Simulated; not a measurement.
# F6Rb2EuLi, BLYP: a self-consistent calculation at fixed positions

Program: an electronic-structure code (development build), plane waves with its own PAW datasets. The cell is a crystal's, with a point defect. It was generated, and needn't be a real material.

## Input

Lengths are in Å, energies in eV and positions fractional. Keys for the starting density, mixing and convergence are left out.

```yaml
crystal:
  lattice:
    - [-0.03693, 4.34732, 4.463919]
    - [4.432891, -0.081961, 4.50895]
    - [4.443052, 4.402513, -0.092122]
  atoms:
    - { symbol: F, position: [0.790389, 0.21847, 0.20793], spin: 0.0 }
    - { symbol: F, position: [0.20458, 0.778985, 0.230407], spin: 0.0 }
    - { symbol: F, position: [0.21368, 0.782337, 0.784882], spin: 0.0 }
    - { symbol: F, position: [0.768986, 0.231311, 0.775685], spin: 0.0 }
    - { symbol: F, position: [0.225502, 0.223068, 0.781411], spin: 0.0 }
    - { symbol: F, position: [0.775267, 0.786903, 0.217623], spin: 0.0 }
    - { symbol: Rb, position: [0.245888, 0.24301, 0.252622], spin: 0.0 }
    - { symbol: Rb, position: [0.755912, 0.753153, 0.742294], spin: 0.0 }
    - { symbol: Eu, position: [0.501281, 0.50367, 0.509217], spin: 7.0 }
    - { symbol: Li, position: [0.002536, 0.992847, 0.004796], spin: 0.0 }
kpoints:
  mp_grid: { grid: [4, 4, 4], shift: [0.0, 0.0, 0.0] }
magnetization:
  spin_polarized: true
scf:
  occupations: { method: fermi_dirac }
  lower_state_search: "off"
hamiltonian:
  pseudopotentials: { kind: paw }
  xc: blyp
basis:
  ecutwfc: 420
```

## Result

- Free energy: -20430.3455 eV per cell, -2043.0346 eV per atom (its zero depends on the PAW datasets)
- Energy extrapolated to zero smearing: -20430.2330 eV per cell
- Valence electrons: 80
- k-points at the start of the run: 36
- Spin: collinear
- Total spin moment of the cell: about 6.0 μB

Electrons near each atom are the smooth valence density's integral over a sphere (radii in Å: F 0.96, Rb 1.40, Eu 1.40, Li 1.40). The spheres may overlap, only waves up to 11 Å⁻¹ are summed, and the values aren't ionic charges. The spin moments are the program's own, from other spheres that don't overlap.

| Atom | Electrons | Spin moment, μB |
|---|---|---|
| F 1 | 6.65 | -0.05 |
| F 2 | 6.66 | -0.05 |
| F 3 | 6.67 | -0.03 |
| F 4 | 6.66 | -0.04 |
| F 5 | 6.65 | -0.04 |
| F 6 | 6.66 | -0.04 |
| Rb 7 | 7.43 | 0.00 |
| Rb 8 | 7.43 | 0.00 |
| Eu 9 | 14.47 | 6.09 |
| Li 10 | 3.91 | 0.00 |

Long-wave Fourier components of the smooth valence density, as its integral over the cell times exp(-iG·r), in electrons:

| h k l | d, Å | Re | Im |
|---|---|---|---|
| 0 0 1 | 5.218 | -3.61 | 0.72 |
| 0 1 0 | 5.203 | -3.21 | 0.27 |
| 1 0 0 | 5.134 | -2.55 | 0.23 |
| 1 1 1 | 5.077 | -3.88 | 1.17 |
| 1 1 0 | 4.531 | 16.2 | 0.47 |
| 0 1 1 | 4.456 | 16.5 | -2.57 |
| 1 0 1 | 4.414 | 16.1 | -1.68 |
| 0 1 -1 | 3.211 | 10.9 | 0.69 |
| 1 0 -1 | 3.194 | 11.4 | 1.93 |
| 1 2 1 | 3.160 | 10.9 | -0.12 |
| 1 -1 0 | 3.146 | 11.1 | -0.93 |
| 1 1 2 | 3.126 | 10.8 | -1.94 |
| 2 1 1 | 3.114 | 10.6 | -1.76 |
| 1 1 -1 | 2.751 | -8.12 | 0.02 |

This state isn't known to be the ground state.
